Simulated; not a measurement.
# Sc4Pb2Zn10, PBE: a self-consistent calculation at fixed positions

Program: an electronic-structure code (development build), plane waves with its own PAW datasets. The cell is disordered. It was generated, and needn't be a real material.

## Input

Lengths are in Å, energies in eV and positions fractional. Keys for the starting density, mixing and convergence are left out.

```yaml
crystal:
  lattice:
    - [6.710347, 0.454849, 0.235654]
    - [0.26036, 6.905264, 0.22282]
    - [0.530708, -0.1707, 6.823736]
  atoms:
    - { symbol: Sc, position: [0.376485, 0.425029, 0.760223] }
    - { symbol: Sc, position: [0.183898, 0.835027, 0.638452] }
    - { symbol: Sc, position: [0.856108, 0.004176, 0.306738] }
    - { symbol: Sc, position: [0.995715, 0.330489, 0.031041] }
    - { symbol: Pb, position: [0.623518, 0.689722, 0.19927] }
    - { symbol: Pb, position: [0.820521, 0.136791, 0.718278] }
    - { symbol: Zn, position: [0.552241, 0.055545, 0.013017] }
    - { symbol: Zn, position: [0.095003, 0.267416, 0.453455] }
    - { symbol: Zn, position: [0.278227, 0.928583, 0.240418] }
    - { symbol: Zn, position: [0.465882, 0.193208, 0.367376] }
    - { symbol: Zn, position: [0.708115, 0.418454, 0.468895] }
    - { symbol: Zn, position: [0.601689, 0.859643, 0.617774] }
    - { symbol: Zn, position: [0.996815, 0.61744, 0.377338] }
    - { symbol: Zn, position: [0.31888, 0.480082, 0.181226] }
    - { symbol: Zn, position: [0.979479, 0.737015, 0.999675] }
    - { symbol: Zn, position: [0.746039, 0.570845, 0.803545] }
kpoints:
  mp_grid: { grid: [3, 3, 3], shift: [0.0, 0.0, 0.0] }
magnetization:
  spin_polarized: false
scf:
  occupations: { method: fermi_dirac }
  lower_state_search: "off"
hamiltonian:
  pseudopotentials: { kind: paw }
  xc: pbe
basis:
  ecutwfc: 420
```

## Result

- Free energy: -65544.0884 eV per cell, -4096.5055 eV per atom (its zero depends on the PAW datasets)
- Energy extrapolated to zero smearing: -65543.9126 eV per cell
- Valence electrons: 192
- k-points at the start of the run: 14
- Spin: not polarised

Electrons near each atom are the smooth valence density's integral over a sphere (radii in Å: Sc 1.40, Pb 1.40, Zn 1.40). The spheres may overlap, only waves up to 11 Å⁻¹ are summed, and the values aren't ionic charges.

| Atom | Electrons |
|---|---|
| Sc 1 | 9.40 |
| Sc 2 | 9.42 |
| Sc 3 | 9.64 |
| Sc 4 | 9.49 |
| Pb 5 | 12.29 |
| Pb 6 | 12.33 |
| Zn 7 | 11.25 |
| Zn 8 | 11.41 |
| Zn 9 | 11.29 |
| Zn 10 | 11.42 |
| Zn 11 | 11.50 |
| Zn 12 | 11.26 |
| Zn 13 | 11.43 |
| Zn 14 | 11.33 |
| Zn 15 | 11.35 |
| Zn 16 | 11.34 |

Long-wave Fourier components of the smooth valence density, as its integral over the cell times exp(-iG·r), in electrons:

| h k l | d, Å | Re | Im |
|---|---|---|---|
| 0 1 0 | 6.875 | -4.86 | 1.95 |
| 0 0 1 | 6.804 | -12.1 | -18.9 |
| 1 0 0 | 6.651 | 0.43 | 15.7 |
| 1 1 0 | 5.055 | -12.3 | 3.92 |
| 1 0 1 | 5.042 | -18.5 | -0.22 |
| 0 1 -1 | 4.840 | -4.08 | 12.1 |
| 0 1 1 | 4.832 | -1.78 | 9.43 |
| 1 -1 0 | 4.546 | -3.52 | -3.38 |
| 1 0 -1 | 4.514 | 16.3 | -1.69 |
| 1 1 1 | 4.228 | -4.64 | 22.5 |
| 1 -1 1 | 3.921 | -5.34 | 2.23 |
| 1 1 -1 | 3.906 | -10.6 | -1.16 |
| 1 -1 -1 | 3.654 | 4.68 | 3.94 |
| 0 2 0 | 3.437 | 2.89 | 1.72 |

This state isn't known to be the ground state.
